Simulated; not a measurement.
# Ni2Ta, PBE: a self-consistent calculation at fixed positions

Program: an electronic-structure code (development build), plane waves with its own PAW datasets. The cell is strained, with displaced atoms. It was generated, and needn't be a real material.

## Input

Lengths are in Å, energies in eV and positions fractional. Keys for the starting density, mixing and convergence are left out.

```yaml
crystal:
  lattice:
    - [-0.027494, 3.211978, -0.007366]
    - [3.188504, -0.027494, -0.01887]
    - [1.604152, 1.601473, -3.975341]
  atoms:
    - { symbol: Ni, position: [0.315954, 0.316569, 0.348181] }
    - { symbol: Ni, position: [0.686315, 0.660529, 0.61079] }
    - { symbol: Ta, position: [0.007082, 0.004681, 0.965305] }
kpoints:
  mp_grid: { grid: [6, 6, 5], shift: [0.0, 0.5, 0.5] }
magnetization:
  spin_polarized: false
scf:
  occupations: { method: fermi_dirac }
  lower_state_search: "off"
hamiltonian:
  pseudopotentials: { kind: paw }
  xc: pbe
basis:
  ecutwfc: 420
```

## Result

- Free energy: -21612.4560 eV per cell, -7204.1520 eV per atom (its zero depends on the PAW datasets)
- Energy extrapolated to zero smearing: -21612.4228 eV per cell
- Valence electrons: 49
- k-points at the start of the run: 90
- Spin: not polarised

Electrons near each atom are the smooth valence density's integral over a sphere (radii in Å: Ni 1.38, Ta 1.40). The spheres may overlap, only waves up to 11 Å⁻¹ are summed, and the values aren't ionic charges.

| Atom | Electrons |
|---|---|
| Ni 1 | 17.96 |
| Ni 2 | 17.99 |
| Ta 3 | 11.21 |

Long-wave Fourier components of the smooth valence density, as the integral over the cell of the density times exp(-iG·r), in electrons:

| h k l | d, Å | Re | Im |
|---|---|---|---|
| 0 0 1 | 3.962 | -12.1 | -0.80 |
| 1 0 1 | 2.981 | -4.58 | -0.22 |
| 1 0 0 | 2.971 | -4.32 | -0.22 |
| 0 1 1 | 2.970 | -2.41 | -0.57 |
| 0 1 0 | 2.945 | -6.33 | -1.11 |
| 1 -1 0 | 2.282 | 27.4 | -1.89 |
| 1 1 1 | 2.243 | 26.6 | 5.00 |
| 0 1 2 | 2.046 | 21.7 | 7.70 |
| 1 0 2 | 2.045 | 22.8 | 6.33 |
| 1 0 -1 | 2.035 | 23.2 | -3.61 |
| 0 1 -1 | 2.022 | 23.7 | -1.99 |
| 1 -1 -1 | 1.982 | -11.6 | 2.36 |
| 0 0 2 | 1.981 | 1.36 | 0.98 |
| 1 -1 1 | 1.973 | -9.38 | 0.05 |

This state isn't known to be the ground state. Spin polarisation was switched off, and a magnetic state may lie much lower.
